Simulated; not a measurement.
# Ba3Zn2H4, a composed functional: a self-consistent calculation at fixed positions

Program: an electronic-structure code (development build), plane waves with its own PAW datasets. The cell is a known structure type with other elements put in, then strained and with its atoms displaced. It was generated, and needn't be a real material.

## Input

Lengths are in Å, energies in eV and positions fractional. Keys for the starting density, mixing and convergence are left out.

```yaml
crystal:
  lattice:
    - [-0.002005, 3.95205, 0.002521]
    - [7.424641, -1.979795, 0.001923]
    - [2.490325, -0.00499, -5.844344]
  atoms:
    - { symbol: Ba, position: [0.118061, 0.265389, 0.383587] }
    - { symbol: Ba, position: [0.919133, 0.750697, 0.604249] }
    - { symbol: Ba, position: [0.072869, 0.008825, 0.965883] }
    - { symbol: Zn, position: [0.305366, 0.621977, 0.994926] }
    - { symbol: Zn, position: [0.687577, 0.33496, 0.027305] }
    - { symbol: H, position: [0.165906, 0.441536, 0.836057] }
    - { symbol: H, position: [0.867925, 0.594648, 0.150665] }
    - { symbol: H, position: [0.471243, 0.972518, 0.711863] }
    - { symbol: H, position: [0.545958, 0.047125, 0.334525] }
kpoints:
  mp_grid: { grid: [5, 3, 3], shift: [0.5, 0.5, 0.5] }
magnetization:
  spin_polarized: false
scf:
  occupations: { method: fermi_dirac }
  lower_state_search: "off"
hamiltonian:
  pseudopotentials: { kind: paw }
  xc: { exchange: rpw86, correlation: vwn5 }
basis:
  ecutwfc: 420
```

## Result

- Free energy: -25039.1654 eV per cell, -2782.1295 eV per atom (its zero depends on the PAW datasets)
- Energy extrapolated to zero smearing: -25039.0876 eV per cell
- Valence electrons: 58
- k-points at the start of the run: 23
- Spin: not polarised

Electrons near each atom are the smooth valence density's integral over a sphere (radii in Å: Ba 1.40, Zn 1.40, H 0.66). The spheres may overlap, only waves up to 11 Å⁻¹ are summed, and the values aren't ionic charges.

| Atom | Electrons |
|---|---|
| Ba 1 | 7.52 |
| Ba 2 | 7.47 |
| Ba 3 | 7.48 |
| Zn 4 | 11.38 |
| Zn 5 | 11.34 |
| H 6 | 0.65 |
| H 7 | 0.65 |
| H 8 | 0.68 |
| H 9 | 0.67 |

Long-wave Fourier components of the smooth valence density, as its integral over the cell times exp(-iG·r), in electrons:

| h k l | d, Å | Re | Im |
|---|---|---|---|
| 0 1 0 | 6.831 | -6.31 | -2.19 |
| 0 0 1 | 5.845 | 17.7 | -0.21 |
| 0 1 1 | 5.672 | -17.7 | 0.55 |
| 1 -1 0 | 3.797 | -1.83 | -1.22 |
| 1 0 0 | 3.796 | 4.54 | -3.27 |
| 0 1 -1 | 3.771 | -0.59 | -3.74 |
| 0 2 1 | 3.633 | 7.68 | 0.01 |
| 0 2 0 | 3.415 | -5.80 | -1.16 |
| 1 -1 -1 | 3.357 | -10.1 | -1.16 |
| 1 0 1 | 3.353 | -6.45 | -0.43 |
| 0 1 2 | 3.174 | -2.14 | 1.92 |
| 1 0 -1 | 3.038 | -7.16 | -2.49 |
| 1 -1 1 | 3.035 | -6.47 | 0.97 |
| 1 -2 -1 | 2.989 | 20.8 | -4.79 |

This state isn't known to be the ground state.
